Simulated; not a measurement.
# Tl4Zr2S6, a composed functional: a self-consistent calculation at fixed positions

Program: an electronic-structure code (development build), plane waves with its own PAW datasets. The cell is a known structure type with other elements put in, at an estimated volume, with no exact symmetry. It was generated, and needn't be a real material.

## Input

Lengths are in Å, energies in eV and positions fractional. Keys for the starting density, mixing and convergence are left out.

```yaml
crystal:
  lattice:
    - [7.84906203, 0.03039957, 0.07115128]
    - [0.01445935, 3.72507624, -0.02644363]
    - [-1.23410562, -0.07668961, 10.18586921]
  atoms:
    - { symbol: Tl, position: [0.058835, 0.297635, 0.655561] }
    - { symbol: Tl, position: [0.934273, 0.732789, 0.333918] }
    - { symbol: Tl, position: [0.756122, 0.173327, 0.003527] }
    - { symbol: Tl, position: [0.259255, 0.744986, 0.972892] }
    - { symbol: Zr, position: [0.398173, 0.2705, 0.361115] }
    - { symbol: Zr, position: [0.588305, 0.768672, 0.658583] }
    - { symbol: S, position: [0.102148, 0.239215, 0.181677] }
    - { symbol: S, position: [0.849058, 0.657402, 0.816176] }
    - { symbol: S, position: [0.450335, 0.241138, 0.779479] }
    - { symbol: S, position: [0.522405, 0.7767, 0.212605] }
    - { symbol: S, position: [0.676473, 0.290772, 0.508736] }
    - { symbol: S, position: [0.298831, 0.717792, 0.47863] }
kpoints:
  mp_grid: { grid: [3, 5, 2], shift: [0.5, 0.5, 0.5] }
magnetization:
  spin_polarized: false
scf:
  occupations: { method: methfessel_paxton, width: 0.0303 }
  lower_state_search: "off"
hamiltonian:
  pseudopotentials: { kind: paw }
  xc: { exchange: r2scan, correlation: pbe }
basis:
  ecutwfc: 500
```

## Result

- Free energy: -59664.2369 eV per cell, -4972.0197 eV per atom (its zero depends on the PAW datasets)
- Energy extrapolated to zero smearing: -59664.2369 eV per cell
- Valence electrons: 112
- k-points at the start of the run: 15
- Spin: not polarised

Electrons near each atom are the smooth valence density's integral over a sphere (radii in Å: Tl 1.40, Zr 1.40, S 1.32). The spheres may overlap, only waves up to 11 Å⁻¹ are summed, and the values aren't ionic charges.

| Atom | Electrons |
|---|---|
| Tl 1 | 11.18 |
| Tl 2 | 11.20 |
| Tl 3 | 11.20 |
| Tl 4 | 11.14 |
| Zr 5 | 10.05 |
| Zr 6 | 9.96 |
| S 7 | 5.29 |
| S 8 | 5.40 |
| S 9 | 5.43 |
| S 10 | 5.32 |
| S 11 | 5.53 |
| S 12 | 5.66 |

Long-wave Fourier components of the smooth valence density, as the integral over the cell of the density times exp(-iG·r), in electrons:

| h k l | d, Å | Re | Im |
|---|---|---|---|
| 0 0 1 | 10.196 | -6.06 | 1.71 |
| 1 0 0 | 7.801 | -3.09 | -0.27 |
| 1 0 -1 | 6.557 | 8.16 | 3.77 |
| 1 0 1 | 5.887 | -1.64 | -0.42 |
| 0 0 2 | 5.098 | -0.01 | 3.18 |
| 1 0 -2 | 4.503 | -6.77 | 0.33 |
| 1 0 2 | 4.065 | 0.34 | -2.27 |
| 2 0 0 | 3.900 | 1.71 | 2.91 |
| 2 0 -1 | 3.786 | -31.6 | 3.76 |
| 0 1 0 | 3.725 | -2.40 | 0.70 |
| 2 0 1 | 3.515 | -7.68 | -0.60 |
| 0 1 -1 | 3.515 | 3.99 | 3.79 |
| 0 1 1 | 3.483 | 8.81 | -0.58 |
| 0 0 3 | 3.399 | 26.2 | 1.28 |

This state isn't known to be the ground state.
